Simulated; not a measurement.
# Cu4As4O14, LDA: a self-consistent calculation at fixed positions

Program: an electronic-structure code (development build), plane waves with its own PAW datasets. The cell is a slab in vacuum. It was generated, and needn't be a real material.

## Input

Lengths are in Å, energies in eV and positions fractional. Keys for the starting density, mixing and convergence are left out.

```yaml
crystal:
  lattice:
    - [5.4953, 0.0, 0.0]
    - [-1.19302, -5.167388, 0.0]
    - [0.0, 0.0, 16.552786]
  atoms:
    - { symbol: Cu, position: [0.737956, 0.338418, 0.026579] }
    - { symbol: Cu, position: [0.927011, 0.625355, 0.309889] }
    - { symbol: Cu, position: [0.3064, 0.733562, 0.023991] }
    - { symbol: Cu, position: [0.541137, 0.995328, 0.304731] }
    - { symbol: As, position: [0.317371, 0.384802, 0.188497] }
    - { symbol: As, position: [0.52441, 0.6789, 0.460155] }
    - { symbol: As, position: [0.906498, 0.942507, 0.141667] }
    - { symbol: As, position: [0.064824, 0.208855, 0.406686] }
    - { symbol: O, position: [0.13262, 0.141184, 0.165312] }
    - { symbol: O, position: [0.294269, 0.413233, 0.431808] }
    - { symbol: O, position: [0.449443, 0.481774, 0.086347] }
    - { symbol: O, position: [0.65212, 0.758842, 0.369726] }
    - { symbol: O, position: [0.776331, 0.826936, 0.232166] }
    - { symbol: O, position: [0.994384, 0.097429, 0.511432] }
    - { symbol: O, position: [0.23657, 0.611819, 0.245056] }
    - { symbol: O, position: [0.462131, 0.930776, 0.519082] }
    - { symbol: O, position: [0.649685, 0.051105, 0.079982] }
    - { symbol: O, position: [0.84898, 0.308765, 0.346369] }
    - { symbol: O, position: [0.971126, 0.676903, 0.079473] }
    - { symbol: O, position: [0.204308, 0.983117, 0.350775] }
    - { symbol: O, position: [0.570161, 0.294694, 0.24385] }
    - { symbol: O, position: [0.764226, 0.601129, 0.518339] }
kpoints:
  mp_grid: { grid: [4, 4, 1], shift: [0.5, 0.5, 0.0] }
magnetization:
  spin_polarized: false
scf:
  occupations: { method: gaussian, width: 0.0726 }
  lower_state_search: "off"
hamiltonian:
  pseudopotentials: { kind: paw }
  xc: lda
basis:
  ecutwfc: 420
```

## Result

- Free energy: -53061.1513 eV per cell, -2411.8705 eV per atom (its zero depends on the PAW datasets)
- Energy extrapolated to zero smearing: -53061.1208 eV per cell
- Valence electrons: 220
- k-points at the start of the run: 8
- Spin: not polarised

Electrons near each atom are the smooth valence density's integral over a sphere (radii in Å: Cu 1.40, As 1.40, O 0.95). The spheres may overlap, only waves up to 11 Å⁻¹ are summed, and the values aren't ionic charges.

| Atom | Electrons |
|---|---|
| Cu 1 | 18.83 |
| Cu 2 | 19.22 |
| Cu 3 | 18.31 |
| Cu 4 | 19.15 |
| As 5 | 16.88 |
| As 6 | 16.28 |
| As 7 | 16.61 |
| As 8 | 16.61 |
| O 9 | 6.44 |
| O 10 | 6.10 |
| O 11 | 5.60 |
| O 12 | 5.81 |
| O 13 | 5.73 |
| O 14 | 5.36 |
| O 15 | 5.72 |
| O 16 | 5.46 |
| O 17 | 5.60 |
| O 18 | 5.77 |
| O 19 | 5.59 |
| O 20 | 5.62 |
| O 21 | 5.63 |
| O 22 | 5.46 |

Long-wave Fourier components of the smooth valence density, as its integral over the cell times exp(-iG·r), in electrons:

| h k l | d, Å | Re | Im |
|---|---|---|---|
| 0 0 1 | 16.553 | -2.56 | -124 |
| 0 0 2 | 8.276 | 17.5 | 3.89 |
| 0 0 3 | 5.518 | 20.6 | -29.0 |
| 1 0 0 | 5.354 | -6.40 | 10.3 |
| 0 1 0 | 5.167 | -3.86 | 12.4 |
| 1 0 1 | 5.095 | 3.73 | -4.28 |
| 1 0 -1 | 5.095 | -5.53 | 1.89 |
| 0 1 1 | 4.933 | -5.96 | -6.42 |
| 0 1 -1 | 4.933 | -12.2 | -0.88 |
| 1 0 2 | 4.496 | -13.3 | 1.41 |
| 1 0 -2 | 4.496 | -8.15 | 0.03 |
| 0 1 2 | 4.383 | -14.6 | 5.57 |
| 0 1 -2 | 4.383 | -9.04 | 4.93 |
| 1 -1 0 | 4.223 | -2.40 | 15.0 |

This state isn't known to be the ground state.
